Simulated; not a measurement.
# Gd2Se2O2, PBE +U: a self-consistent calculation at fixed positions

Program: an electronic-structure code (development build), plane waves with its own PAW datasets. The cell is a known structure type with other elements put in, at an estimated volume. It was generated, and needn't be a real material.

## Input

Lengths are in Å, energies in eV and positions fractional. Keys for the starting density, mixing and convergence are left out.

```yaml
crystal:
  lattice:
    - [3.95442155, 0.0, 0.0]
    - [0.0, 3.95442155, 0.0]
    - [0.0, 0.0, 6.90941115]
  atoms:
    - { symbol: Gd, position: [0.25, 0.25, 0.18955] }
    - { symbol: Gd, position: [0.75, 0.75, 0.81045] }
    - { symbol: Se, position: [0.25, 0.25, 0.6367] }
    - { symbol: Se, position: [0.75, 0.75, 0.3633] }
    - { symbol: O, position: [0.75, 0.25, 0.0] }
    - { symbol: O, position: [0.25, 0.75, 0.0] }
kpoints:
  mp_grid: { grid: [5, 5, 3], shift: [0.5, 0.5, 0.0] }
magnetization:
  spin_polarized: true
scf:
  occupations: { method: fermi_dirac }
hamiltonian:
  pseudopotentials: { kind: paw }
  xc: pbe
  hubbard:
    projectors: all-electron-ortho-atomic
    sites: [{ species: Gd, l: f, u: 7.02, j: 0.41 }]
basis:
  ecutwfc: 420
```

## Result

- Free energy: -30745.2309 eV per cell, -5124.2051 eV per atom (its zero depends on the PAW datasets)
- Energy extrapolated to zero smearing: -30745.1463 eV per cell
- Valence electrons: 80
- k-points at the start of the run: 12
- Spin: collinear
- Total spin moment of the cell: about 13.5 μB

Electrons near each atom are the smooth valence density's integral over a sphere (radii in Å: Gd 1.40, Se 1.40, O 0.95). The spheres may overlap, only waves up to 11 Å⁻¹ are summed, and the values aren't ionic charges. The spin moments are the program's own, from other spheres that don't overlap.

| Atom | Electrons | Spin moment, μB |
|---|---|---|
| Gd 1 | 15.71 | 6.88 |
| Gd 2 | 15.71 | 6.88 |
| Se 3 | 14.92 | -0.18 |
| Se 4 | 14.92 | -0.18 |
| O 5 | 5.64 | -0.09 |
| O 6 | 5.64 | -0.09 |

Long-wave Fourier components of the smooth valence density, as its integral over the cell times exp(-iG·r), in electrons:

| h k l | d, Å | Re | Im |
|---|---|---|---|
| 0 0 1 | 6.909 | 3.98 | 0.00 |
| 0 0 2 | 3.455 | -10.4 | 0.00 |
| 0 1 1 | 3.432 | -3.58 | 0.00 |
| 0 1 -1 | 3.432 | 3.58 | 0.00 |
| 1 0 1 | 3.432 | -3.58 | 0.00 |
| 1 0 -1 | 3.432 | 3.58 | 0.00 |
| 1 1 0 | 2.796 | -31.6 | 0.00 |
| 1 -1 0 | 2.796 | 31.6 | 0.00 |
| 0 1 2 | 2.602 | -32.0 | 0.00 |
| 0 1 -2 | 2.602 | 32.0 | 0.00 |
| 1 0 2 | 2.602 | -32.0 | 0.00 |
| 1 0 -2 | 2.602 | 32.0 | 0.00 |
| 1 1 1 | 2.592 | 14.2 | 0.00 |
| 1 1 -1 | 2.592 | 14.2 | 0.00 |

This state isn't known to be the ground state.
